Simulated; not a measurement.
# S5In2Zn2, PBE: a self-consistent calculation at fixed positions

Program: an electronic-structure code (development build), plane waves with its own PAW datasets. The cell is disordered. It was generated, and needn't be a real material.

## Input

Lengths are in Å, energies in eV and positions fractional. Keys for the starting density, mixing and convergence are left out.

```yaml
crystal:
  lattice:
    - [5.706976, -0.601808, 0.523633]
    - [-0.975131, 6.150694, -0.619398]
    - [-0.441978, 0.168658, 5.863349]
  atoms:
    - { symbol: S, position: [0.473375, 0.415318, 0.555961] }
    - { symbol: S, position: [0.996074, 0.325771, 0.602816] }
    - { symbol: S, position: [0.547936, 0.448544, 0.110406] }
    - { symbol: S, position: [0.144531, 0.163021, 0.964995] }
    - { symbol: S, position: [0.014337, 0.493452, 0.193093] }
    - { symbol: In, position: [0.876347, 0.721736, 0.798031] }
    - { symbol: In, position: [0.195352, 0.967672, 0.398489] }
    - { symbol: Zn, position: [0.699598, 0.981952, 0.331179] }
    - { symbol: Zn, position: [0.41994, 0.870316, 0.836761] }
kpoints:
  mp_grid: { grid: [3, 3, 3], shift: [0.0, 0.0, 0.0] }
magnetization:
  spin_polarized: false
scf:
  occupations: { method: fermi_dirac }
  lower_state_search: "off"
hamiltonian:
  pseudopotentials: { kind: paw }
  xc: pbe
basis:
  ecutwfc: 420
```

## Result

- Free energy: -22340.2260 eV per cell, -2482.2473 eV per atom (its zero depends on the PAW datasets)
- Energy extrapolated to zero smearing: -22340.1155 eV per cell
- Valence electrons: 80
- k-points at the start of the run: 14
- Spin: not polarised

Electrons near each atom are the smooth valence density's integral over a sphere (radii in Å: S 1.32, In 1.40, Zn 1.40). The spheres may overlap, only waves up to 11 Å⁻¹ are summed, and the values aren't ionic charges.

| Atom | Electrons |
|---|---|
| S 1 | 5.00 |
| S 2 | 5.01 |
| S 3 | 4.95 |
| S 4 | 5.04 |
| S 5 | 4.99 |
| In 6 | 11.30 |
| In 7 | 11.30 |
| Zn 8 | 10.87 |
| Zn 9 | 10.87 |

Long-wave Fourier components of the smooth valence density, as its integral over the cell times exp(-iG·r), in electrons:

| h k l | d, Å | Re | Im |
|---|---|---|---|
| 0 1 0 | 6.023 | 13.5 | 9.42 |
| 0 0 1 | 5.872 | -3.53 | 1.76 |
| 1 0 0 | 5.555 | 1.76 | -0.99 |
| 1 -1 0 | 4.762 | 0.81 | -4.51 |
| 0 1 -1 | 4.330 | 3.45 | 10.5 |
| 0 1 1 | 4.089 | -16.9 | -0.96 |
| 1 0 -1 | 4.041 | -3.80 | 0.35 |
| 1 0 1 | 4.030 | -0.44 | 0.65 |
| 1 -1 1 | 3.779 | 4.39 | 0.05 |
| 1 1 0 | 3.631 | -8.68 | -6.69 |
| 1 -1 -1 | 3.623 | -5.59 | -0.69 |
| 1 1 -1 | 3.139 | -12.6 | 3.01 |
| 1 1 1 | 3.039 | 2.00 | -9.91 |
| 0 2 0 | 3.011 | 10.7 | 14.4 |

This state isn't known to be the ground state.
